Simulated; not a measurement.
# Mn2Ba2Ge2, PBE: a self-consistent calculation at fixed positions

Program: an electronic-structure code (development build), plane waves with its own PAW datasets. The cell is a known structure type with other elements put in, at an estimated volume. It was generated, and needn't be a real material.

## Input

Lengths are in Å, energies in eV and positions fractional. Keys for the starting density, mixing and convergence are left out.

```yaml
crystal:
  lattice:
    - [4.586781, 0.0, 0.0]
    - [0.0, 4.586781, 0.0]
    - [0.0, 0.0, 7.839226]
  atoms:
    - { symbol: Mn, position: [0.0, 0.0, 0.0] }
    - { symbol: Mn, position: [0.5, 0.5, 0.0] }
    - { symbol: Ba, position: [0.5, 0.0, 0.6665] }
    - { symbol: Ba, position: [0.0, 0.5, 0.3335] }
    - { symbol: Ge, position: [0.5, 0.0, 0.2056] }
    - { symbol: Ge, position: [0.0, 0.5, 0.7944] }
kpoints:
  mp_grid: { grid: [4, 4, 3], shift: [0.5, 0.5, 0.0] }
magnetization:
  spin_polarized: false
scf:
  occupations: { method: fermi_dirac }
  lower_state_search: "off"
hamiltonian:
  pseudopotentials: { kind: paw }
  xc: pbe
basis:
  ecutwfc: 420
```

## Result

- Free energy: -28285.1674 eV per cell, -4714.1946 eV per atom (its zero depends on the PAW datasets)
- Energy extrapolated to zero smearing: -28284.9488 eV per cell
- Valence electrons: 78
- k-points at the start of the run: 6
- Spin: not polarised

Electrons near each atom are the smooth valence density's integral over a sphere (radii in Å: Mn 1.40, Ba 1.40, Ge 1.40). The spheres may overlap, only waves up to 11 Å⁻¹ are summed, and the values aren't ionic charges.

| Atom | Electrons |
|---|---|
| Mn 1 | 14.03 |
| Mn 2 | 14.03 |
| Ba 3 | 7.39 |
| Ba 4 | 7.39 |
| Ge 5 | 12.78 |
| Ge 6 | 12.78 |

Long-wave Fourier components of the smooth valence density, as its integral over the cell times exp(-iG·r), in electrons:

| h k l | d, Å | Re | Im |
|---|---|---|---|
| 0 0 1 | 7.839 | 27.3 | 0.00 |
| 0 1 1 | 3.959 | 0.00 | -12.5 |
| 0 1 -1 | 3.959 | 0.00 | 12.5 |
| 1 0 1 | 3.959 | 0.00 | 12.5 |
| 1 0 -1 | 3.959 | 0.00 | -12.5 |
| 0 0 2 | 3.920 | -0.28 | 0.00 |
| 1 1 0 | 3.243 | -6.39 | 0.00 |
| 1 -1 0 | 3.243 | -6.39 | 0.00 |
| 1 1 1 | 2.997 | 19.0 | 0.00 |
| 1 1 -1 | 2.997 | 19.0 | 0.00 |
| 1 -1 1 | 2.997 | 19.0 | 0.00 |
| 1 -1 -1 | 2.997 | 19.0 | 0.00 |
| 0 1 2 | 2.980 | 0.00 | -15.9 |
| 0 1 -2 | 2.980 | 0.00 | 15.9 |

This state isn't known to be the ground state.
